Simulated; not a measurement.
# SnTe3, r2SCAN: a self-consistent calculation at fixed positions

Program: an electronic-structure code (development build), plane waves with its own PAW datasets. The system is an isolated atom, molecule or cluster in a periodic box.

## Input

Lengths are in Å, energies in eV and positions fractional. Keys for the starting density, mixing and convergence are left out.

```yaml
crystal:
  lattice:
    - [14.266808, 0.0, 0.0]
    - [0.0, 12.181, 0.0]
    - [0.0, 0.0, 14.032898]
  atoms:
    - { symbol: Sn, position: [0.533226069, 0.423351594, 0.558292269] }
    - { symbol: Te, position: [0.546809393, 0.435801994, 0.367482591] }
    - { symbol: Te, position: [0.361457571, 0.451800098, 0.601402705] }
    - { symbol: Te, position: [0.638542429, 0.576648406, 0.632517409] }
kpoints:
  mp_grid: { grid: [1, 1, 1], shift: [0.0, 0.0, 0.0] }
magnetization:
  spin_polarized: false
scf:
  occupations: { method: gaussian, width: 0.0142 }
  lower_state_search: "off"
hamiltonian:
  pseudopotentials: { kind: paw }
  xc: r2scan
basis:
  ecutwfc: 500
```

## Result

- Free energy: -27019.2790 eV per cell, -6754.8197 eV per atom (its zero depends on the PAW datasets)
- Energy extrapolated to zero smearing: -27019.2750 eV per cell
- Valence electrons: 62
- k-points at the start of the run: 1
- Spin: not polarised

Electrons near each atom are the smooth valence density's integral over a sphere (radii in Å: Sn 1.40, Te 1.40). The spheres may overlap, only waves up to 11 Å⁻¹ are summed, and the values aren't ionic charges.

| Atom | Electrons |
|---|---|
| Sn 1 | 12.31 |
| Te 2 | 13.97 |
| Te 3 | 14.04 |
| Te 4 | 14.01 |

Long-wave Fourier components of the smooth valence density, as its integral over the cell times exp(-iG·r), in electrons:

| h k l | d, Å | Re | Im |
|---|---|---|---|
| 1 0 0 | 14.267 | -48.2 | 7.28 |
| 0 0 1 | 14.033 | -46.0 | 14.1 |
| 0 1 0 | 12.181 | -54.3 | -9.66 |
| 1 0 1 | 10.004 | 36.7 | -10.8 |
| 1 0 -1 | 10.004 | 35.5 | 2.91 |
| 1 1 0 | 9.264 | 36.4 | 4.20 |
| 1 -1 0 | 9.264 | 47.9 | -15.4 |
| 0 1 1 | 9.199 | 35.7 | -3.85 |
| 0 1 -1 | 9.199 | 45.0 | 20.7 |
| 1 1 1 | 7.731 | -25.1 | -6.04 |
| 1 1 -1 | 7.731 | -30.3 | -4.68 |
| 1 -1 1 | 7.731 | -40.1 | 23.6 |
| 1 -1 -1 | 7.731 | -30.9 | -1.41 |
| 2 0 0 | 7.133 | 18.3 | -12.8 |

This state isn't known to be the ground state.
